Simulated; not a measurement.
# HfRh, a composed functional: a self-consistent calculation at fixed positions

Program: an electronic-structure code (development build), plane waves with its own PAW datasets. The cell is a known structure type with other elements put in, then strained and with its atoms displaced. It was generated, and needn't be a real material.

## Input

Lengths are in Å, energies in eV and positions fractional. Keys for the starting density, mixing and convergence are left out.

```yaml
crystal:
  lattice:
    - [3.28059, 0.020623, -0.010273]
    - [0.020623, 3.391534, 0.038718]
    - [-0.010273, 0.038718, 3.297392]
  atoms:
    - { symbol: Hf, position: [0.5016, 0.499403, 0.484282] }
    - { symbol: Rh, position: [0.012884, 0.990648, 0.980791] }
kpoints:
  mp_grid: { grid: [4, 4, 4], shift: [0, 0, 0] }
magnetization:
  spin_polarized: false
scf:
  occupations: { method: fermi_dirac, width: 0.0293 }
hamiltonian:
  pseudopotentials: { kind: paw }
  xc:
    exchange: pbe
    correlation: pbe
    exx: { coeff: 0.479, omega: 0.244 }
basis:
  ecutwfc: 420
```

## Result

The hybrid ran on the mesh above. Its free energy and density were then corrected to a 6×5×6 mesh, by adding the change that a PBE run showed between the two meshes.

- Free energy: -22130.6339 eV per cell, -11065.3169 eV per atom (its zero depends on the PAW datasets)
- Valence electrons: 43
- k-points at the start of the run: 36
- Spin: not polarised

Electrons near each atom are the smooth valence density's integral over a sphere (radii in Å: Hf 1.40, Rh 1.40). The spheres may overlap, only waves up to 11 Å⁻¹ are summed, and the values aren't ionic charges.

| Atom | Electrons |
|---|---|
| Hf 1 | 23.76 |
| Rh 2 | 16.43 |

Long-wave Fourier components of the smooth valence density, as its integral over the cell times exp(-iG·r), in electrons:

| h k l | d, Å | Re | Im |
|---|---|---|---|
| 0 1 0 | 3.391 | -6.77 | 0.63 |
| 0 0 1 | 3.297 | -6.69 | -0.41 |
| 1 0 0 | 3.280 | -6.68 | -0.76 |
| 0 1 1 | 2.392 | 22.8 | 2.99 |
| 1 1 0 | 2.372 | 22.8 | -0.27 |
| 1 -1 0 | 2.343 | 22.5 | -1.35 |
| 0 1 -1 | 2.337 | 22.3 | -1.86 |
| 1 0 -1 | 2.333 | 22.2 | -3.19 |
| 1 0 1 | 2.318 | 22.2 | 1.57 |
| 1 1 1 | 1.936 | -5.46 | -0.47 |
| 1 -1 -1 | 1.929 | -5.60 | -0.28 |
| 1 1 -1 | 1.915 | -5.44 | 0.34 |
| 1 -1 1 | 1.891 | -5.35 | -1.07 |
| 0 2 0 | 1.695 | 14.6 | 0.65 |

This state isn't known to be the ground state.
